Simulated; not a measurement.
# Cu2Ga2Ho2, a composed functional: a self-consistent calculation at fixed positions

Program: an electronic-structure code (development build), plane waves with its own PAW datasets. The cell is a known structure type with other elements put in, then strained and with its atoms displaced. It was generated, and needn't be a real material.

## Input

Lengths are in Å, energies in eV and positions fractional. Keys for the starting density, mixing and convergence are left out.

```yaml
crystal:
  lattice:
    - [4.153116, -0.003896, -0.037017]
    - [-2.079932, 3.637769, 0.03228]
    - [-0.06581, 0.028272, 7.56051]
  atoms:
    - { symbol: Cu, position: [0.344013, 0.664684, 0.260296] }
    - { symbol: Cu, position: [0.659075, 0.320788, 0.750012] }
    - { symbol: Ga, position: [0.340071, 0.694911, 0.74659] }
    - { symbol: Ga, position: [0.656341, 0.355474, 0.247887] }
    - { symbol: Ho, position: [0.994991, 0.001088, 0.008265] }
    - { symbol: Ho, position: [0.03557, 0.987474, 0.50093] }
kpoints:
  mp_grid: { grid: [5, 5, 3], shift: [0.5, 0.5, 0.5] }
magnetization:
  spin_polarized: false
scf:
  occupations: { method: fermi_dirac }
  lower_state_search: standard
hamiltonian:
  pseudopotentials: { kind: paw }
  xc: { exchange: r2scan, correlation: pbe }
basis:
  ecutwfc: 500
```

## Result

- Free energy: -43495.0680 eV per cell, -7249.1780 eV per atom (its zero depends on the PAW datasets)
- Energy extrapolated to zero smearing: -43494.6901 eV per cell
- Valence electrons: 106
- k-points at the start of the run: 38
- Spin: not polarised

Electrons near each atom are the smooth valence density's integral over a sphere (radii in Å: Cu 1.40, Ga 1.40, Ho 1.40). The spheres may overlap, only waves up to 11 Å⁻¹ are summed, and the values aren't ionic charges.

| Atom | Electrons |
|---|---|
| Cu 1 | 18.80 |
| Cu 2 | 18.76 |
| Ga 3 | 12.34 |
| Ga 4 | 12.39 |
| Ho 5 | 18.89 |
| Ho 6 | 18.88 |

Long-wave Fourier components of the smooth valence density, as its integral over the cell times exp(-iG·r), in electrons:

| h k l | d, Å | Re | Im |
|---|---|---|---|
| 0 0 1 | 7.559 | -1.30 | -0.85 |
| 0 0 2 | 3.780 | -21.4 | -0.45 |
| 0 1 0 | 3.636 | 5.91 | 1.95 |
| 1 -1 0 | 3.609 | 5.26 | -4.71 |
| 1 0 0 | 3.603 | 1.66 | -2.84 |
| 0 1 1 | 3.286 | 10.7 | 0.84 |
| 1 -1 -1 | 3.281 | -8.82 | 8.65 |
| 1 0 -1 | 3.267 | 10.1 | 4.96 |
| 0 1 -1 | 3.267 | -9.62 | -5.56 |
| 1 0 1 | 3.238 | -8.31 | 4.44 |
| 1 -1 1 | 3.233 | 11.0 | -1.39 |
| 1 -1 -2 | 2.635 | 46.2 | -0.59 |
| 0 1 2 | 2.630 | 43.8 | -1.77 |
| 1 0 -2 | 2.623 | 46.8 | -0.38 |

This state isn't known to be the ground state.
